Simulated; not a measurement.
# Pb6Br2SbI3, r2SCAN: a self-consistent calculation at fixed positions

Program: an electronic-structure code (development build), plane waves with its own PAW datasets. The cell is a known structure type with other elements put in, at an estimated volume. It was generated, and needn't be a real material.

## Input

Lengths are in Å, energies in eV and positions fractional. Keys for the starting density, mixing and convergence are left out.

```yaml
crystal:
  lattice:
    - [7.235808, 0.0, 0.0]
    - [1.129474, 7.237482, 0.0]
    - [0.95984, 0.130786, 7.804943]
  atoms:
    - { symbol: Pb, position: [0.71297, 0.69571, 0.44137] }
    - { symbol: Pb, position: [0.28703, 0.30429, 0.55863] }
    - { symbol: Pb, position: [0.84648, 0.2263, 0.49574] }
    - { symbol: Pb, position: [0.15352, 0.7737, 0.50426] }
    - { symbol: Br, position: [0.49223, 0.24783, 0.90691] }
    - { symbol: Br, position: [0.50777, 0.75217, 0.09309] }
    - { symbol: Sb, position: [0.0, 0.5, 0.5] }
    - { symbol: I, position: [0.66146, 0.23133, 0.16842] }
    - { symbol: I, position: [0.33854, 0.76867, 0.83158] }
    - { symbol: I, position: [0.0, 0.0, 0.0] }
    - { symbol: Pb, position: [0.09859, 0.47391, 0.19884] }
    - { symbol: Pb, position: [0.90141, 0.52609, 0.80116] }
kpoints:
  mp_grid: { grid: [3, 3, 3], shift: [0.0, 0.0, 0.0] }
magnetization:
  spin_polarized: false
scf:
  occupations: { method: gaussian, width: 0.2338 }
  lower_state_search: "off"
hamiltonian:
  pseudopotentials: { kind: paw }
  xc: r2scan
basis:
  ecutwfc: 500
```

## Result

- Free energy: -106181.7233 eV per cell, -8848.4769 eV per atom (its zero depends on the PAW datasets)
- Energy extrapolated to zero smearing: -106181.6245 eV per cell
- Valence electrons: 164
- k-points at the start of the run: 14
- Spin: not polarised

Electrons near each atom are the smooth valence density's integral over a sphere (radii in Å: Pb 1.40, Br 1.40, Sb 1.40, I 1.40). The spheres may overlap, only waves up to 11 Å⁻¹ are summed, and the values aren't ionic charges.

| Atom | Electrons |
|---|---|
| Pb 1 | 12.15 |
| Pb 2 | 12.15 |
| Pb 3 | 12.19 |
| Pb 4 | 12.19 |
| Br 5 | 6.14 |
| Br 6 | 6.14 |
| Sb 7 | 14.46 |
| I 8 | 15.11 |
| I 9 | 15.11 |
| I 10 | 15.07 |
| Pb 11 | 12.16 |
| Pb 12 | 12.16 |

Long-wave Fourier components of the smooth valence density, as its integral over the cell times exp(-iG·r), in electrons:

| h k l | d, Å | Re | Im |
|---|---|---|---|
| 0 0 1 | 7.805 | -12.9 | 0.00 |
| 0 1 0 | 7.237 | -23.0 | 0.00 |
| 1 0 0 | 7.099 | 28.7 | 0.00 |
| 1 0 1 | 5.591 | 0.48 | 0.00 |
| 1 1 0 | 5.500 | 4.52 | 0.00 |
| 0 1 1 | 5.351 | 10.0 | 0.00 |
| 0 1 -1 | 5.263 | 39.7 | 0.00 |
| 1 0 -1 | 4.968 | -32.8 | 0.00 |
| 1 1 1 | 4.734 | 40.1 | 0.00 |
| 1 -1 0 | 4.723 | -31.4 | 0.00 |
| 1 1 -1 | 4.290 | 12.5 | 0.00 |
| 1 -1 1 | 4.168 | 12.9 | 0.00 |
| 1 -1 -1 | 3.925 | -3.02 | 0.00 |
| 0 0 2 | 3.902 | 31.0 | 0.00 |

This state isn't known to be the ground state.
